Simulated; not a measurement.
# NpSn3, PBE: a self-consistent calculation at fixed positions

Program: an electronic-structure code (development build), plane waves with its own PAW datasets. The cell matches entry 1522518 of the Crystallography Open Database, at 1.000 times its volume per atom.

## Input

Lengths are in Å, energies in eV and positions fractional. Keys for the starting density, mixing and convergence are left out.

```yaml
crystal:
  lattice:
    - [4.627313, 0.0, 0.0]
    - [0.0, 4.627313, 0.0]
    - [0.0, 0.0, 4.627313]
  atoms:
    - { symbol: Np, position: [0.0, 0.0, 0.0] }
    - { symbol: Sn, position: [0.0, 0.5, 0.5] }
    - { symbol: Sn, position: [0.5, 0.0, 0.5] }
    - { symbol: Sn, position: [0.5, 0.5, 0.0] }
kpoints:
  mp_grid: { grid: [4, 4, 4], shift: [0.5, 0.5, 0.5] }
magnetization:
  spin_polarized: false
scf:
  occupations: { method: fermi_dirac }
  lower_state_search: "off"
hamiltonian:
  pseudopotentials: { kind: paw }
  xc: pbe
basis:
  ecutwfc: 420
```

## Result

- Free energy: -32637.2565 eV per cell, -8159.3141 eV per atom (its zero depends on the PAW datasets)
- Energy extrapolated to zero smearing: -32637.0691 eV per cell
- Valence electrons: 57
- k-points at the start of the run: 4
- Spin: not polarised

Electrons near each atom are the smooth valence density's integral over a sphere (radii in Å: Np 1.40, Sn 1.40). The spheres may overlap, only waves up to 11 Å⁻¹ are summed, and the values aren't ionic charges.

| Atom | Electrons |
|---|---|
| Np 1 | 12.07 |
| Sn 2 | 12.28 |
| Sn 3 | 12.28 |
| Sn 4 | 12.28 |

Long-wave Fourier components of the smooth valence density, as the integral over the cell of the density times exp(-iG·r), in electrons:

| h k l | d, Å | Re | Im |
|---|---|---|---|
| 0 0 1 | 4.627 | -0.57 | 0.00 |
| 0 1 0 | 4.627 | -0.57 | 0.00 |
| 1 0 0 | 4.627 | -0.57 | 0.00 |
| 0 1 1 | 3.272 | -1.55 | 0.00 |
| 0 1 -1 | 3.272 | -1.55 | 0.00 |
| 1 0 1 | 3.272 | -1.55 | 0.00 |
| 1 0 -1 | 3.272 | -1.55 | 0.00 |
| 1 1 0 | 3.272 | -1.55 | 0.00 |
| 1 -1 0 | 3.272 | -1.55 | 0.00 |
| 1 1 1 | 2.672 | 27.3 | 0.00 |
| 1 1 -1 | 2.672 | 27.3 | 0.00 |
| 1 -1 1 | 2.672 | 27.3 | 0.00 |
| 1 -1 -1 | 2.672 | 27.3 | 0.00 |
| 0 0 2 | 2.314 | 22.8 | 0.00 |

This state isn't known to be the ground state.
